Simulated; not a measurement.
# Er2Ge6, r2SCAN: a self-consistent calculation at fixed positions

Program: an electronic-structure code (development build), plane waves with its own PAW datasets. The cell is a known structure type with other elements put in, at an estimated volume. It was generated, and needn't be a real material.

## Input

Lengths are in Å, energies in eV and positions fractional. Keys for the starting density, mixing and convergence are left out.

```yaml
crystal:
  lattice:
    - [3.97655472, 0.0, 0.0]
    - [1.98827736, -10.19225646, 0.0]
    - [0.0, 0.0, -3.85554634]
  atoms:
    - { symbol: Er, position: [0.4161, 0.1678, 0.75], spin: 3.0 }
    - { symbol: Er, position: [0.5839, 0.8322, 0.25], spin: -3.0 }
    - { symbol: Ge, position: [0.0375, 0.925, 0.75], spin: 0.0 }
    - { symbol: Ge, position: [0.9625, 0.075, 0.25], spin: 0.0 }
    - { symbol: Ge, position: [0.8044, 0.3912, 0.75], spin: 0.0 }
    - { symbol: Ge, position: [0.1956, 0.6088, 0.25], spin: 0.0 }
    - { symbol: Ge, position: [0.697, 0.606, 0.75], spin: 0.0 }
    - { symbol: Ge, position: [0.303, 0.394, 0.25], spin: 0.0 }
kpoints:
  mp_grid: { grid: [5, 2, 5], shift: [0.5, 0.5, 0.5] }
magnetization:
  spin_polarized: true
scf:
  occupations: { method: fermi_dirac, width: 0.0281 }
hamiltonian:
  pseudopotentials: { kind: paw }
  xc: r2scan
basis:
  ecutwfc: 500
```

## Result

- Free energy: -50019.2887 eV per cell, -6252.4111 eV per atom (its zero depends on the PAW datasets)
- Energy extrapolated to zero smearing: -50019.2836 eV per cell
- Valence electrons: 128
- k-points at the start of the run: 15
- Spin: collinear
- Total spin moment of the cell: about -0.1 μB

Electrons near each atom are the smooth valence density's integral over a sphere (radii in Å: Er 1.40, Ge 1.40). The spheres may overlap, only waves up to 11 Å⁻¹ are summed, and the values aren't ionic charges. The spin moments are the program's own, from other spheres that don't overlap.

| Atom | Electrons | Spin moment, μB |
|---|---|---|
| Er 1 | 19.88 | 2.94 |
| Er 2 | 19.88 | -2.94 |
| Ge 3 | 13.24 | 0.00 |
| Ge 4 | 13.24 | 0.00 |
| Ge 5 | 13.17 | 0.00 |
| Ge 6 | 13.17 | 0.00 |
| Ge 7 | 13.18 | 0.01 |
| Ge 8 | 13.18 | -0.01 |

Long-wave Fourier components of the smooth valence density, as its integral over the cell times exp(-iG·r), in electrons:

| h k l | d, Å | Re | Im |
|---|---|---|---|
| 0 1 0 | 10.192 | 2.71 | 0.00 |
| 0 2 0 | 5.096 | 5.72 | 0.00 |
| 1 0 0 | 3.903 | -7.16 | 0.00 |
| 1 1 0 | 3.903 | -7.15 | 0.00 |
| 0 1 1 | 3.606 | 18.3 | 0.00 |
| 0 1 -1 | 3.606 | -18.3 | 0.00 |
| 1 2 0 | 3.432 | 15.9 | 0.00 |
| 1 -1 0 | 3.432 | 15.9 | 0.00 |
| 0 3 0 | 3.397 | -9.57 | 0.00 |
| 0 2 1 | 3.075 | 8.78 | 0.00 |
| 0 2 -1 | 3.075 | -8.78 | 0.00 |
| 1 3 0 | 2.847 | 31.3 | 0.00 |
| 1 -2 0 | 2.847 | 31.2 | 0.00 |
| 1 0 1 | 2.743 | -16.8 | 0.00 |

This state isn't known to be the ground state. An open f shell has many self-consistent states, and a run often ends in a higher one.
